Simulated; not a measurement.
# Ru4Nd2, r2SCAN +U: a self-consistent calculation at fixed positions

Program: an electronic-structure code (development build), plane waves with its own PAW datasets. The cell matches entry 1538953 of the Crystallography Open Database, at 1.026 times its volume per atom.

## Input

Lengths are in Å, energies in eV and positions fractional. Keys for the starting density, mixing and convergence are left out.

```yaml
crystal:
  lattice:
    - [0.0, 3.83714615, 3.83714615]
    - [3.83714615, 0.0, 3.83714615]
    - [3.83714615, 3.83714615, 0.0]
  atoms:
    - { symbol: Ru, position: [0.625, 0.625, 0.625] }
    - { symbol: Ru, position: [0.125, 0.625, 0.625] }
    - { symbol: Ru, position: [0.625, 0.625, 0.125] }
    - { symbol: Ru, position: [0.625, 0.125, 0.625] }
    - { symbol: Nd, position: [0.0, 0.0, 0.0] }
    - { symbol: Nd, position: [0.25, 0.25, 0.25] }
kpoints:
  mp_grid: { grid: [4, 4, 4], shift: [0.0, 0.0, 0.0] }
magnetization:
  spin_polarized: false
scf:
  occupations: { method: fermi_dirac }
hamiltonian:
  pseudopotentials: { kind: paw }
  xc: r2scan
  hubbard:
    projectors: all-electron-ortho-atomic
    sites:
      - { species: Nd, l: f, u_eff: 7.45 }
      - { species: Ru, l: d, u_eff: 3.62 }
basis:
  ecutwfc: 500
```

## Result

- Free energy: -38229.7333 eV per cell, -6371.6222 eV per atom (its zero depends on the PAW datasets)
- Energy extrapolated to zero smearing: -38229.5912 eV per cell
- Valence electrons: 92
- k-points at the start of the run: 36 (the crystal's symmetry wasn't imposed)
- Spin: not polarised

Electrons near each atom are the smooth valence density's integral over a sphere (radii in Å: Ru 1.40, Nd 1.40). The spheres may overlap, only waves up to 11 Å⁻¹ are summed, and the values aren't ionic charges.

| Atom | Electrons |
|---|---|
| Ru 1 | 15.26 |
| Ru 2 | 15.25 |
| Ru 3 | 15.26 |
| Ru 4 | 15.26 |
| Nd 5 | 11.61 |
| Nd 6 | 11.61 |

Eigenvalues of the Hubbard occupation matrices (for one spin):

- Ru 1 4d: 0.60 0.60 0.83 0.83 0.86
- Ru 2 4d: 0.61 0.61 0.82 0.82 0.84
- Ru 3 4d: 0.60 0.60 0.83 0.83 0.86
- Ru 4 4d: 0.60 0.60 0.83 0.83 0.86
- Nd 5 4f: 0.00 0.00 0.00 0.01 0.01 0.64 0.99
- Nd 6 4f: 0.00 0.00 0.00 0.01 0.01 0.64 0.99

Long-wave Fourier components of the smooth valence density, as its integral over the cell times exp(-iG·r), in electrons:

| h k l | d, Å | Re | Im |
|---|---|---|---|
| 0 0 1 | 4.431 | -8.31 | 8.31 |
| 0 1 0 | 4.431 | -8.31 | 8.31 |
| 1 0 0 | 4.431 | -8.31 | 8.31 |
| 1 1 1 | 4.431 | -8.31 | -8.31 |
| 0 1 -1 | 2.713 | 11.2 | 0.00 |
| 1 0 -1 | 2.713 | 11.2 | 0.00 |
| 1 1 2 | 2.713 | 11.2 | 0.00 |
| 1 -1 0 | 2.713 | 11.2 | 0.00 |
| 1 2 1 | 2.713 | 11.2 | 0.00 |
| 2 1 1 | 2.713 | 11.2 | 0.00 |
| 0 1 2 | 2.314 | 14.7 | 14.7 |
| 0 2 1 | 2.314 | 14.7 | 14.7 |
| 1 0 2 | 2.314 | 14.7 | 14.7 |
| 1 -1 1 | 2.314 | 14.7 | -14.7 |

This state isn't known to be the ground state.
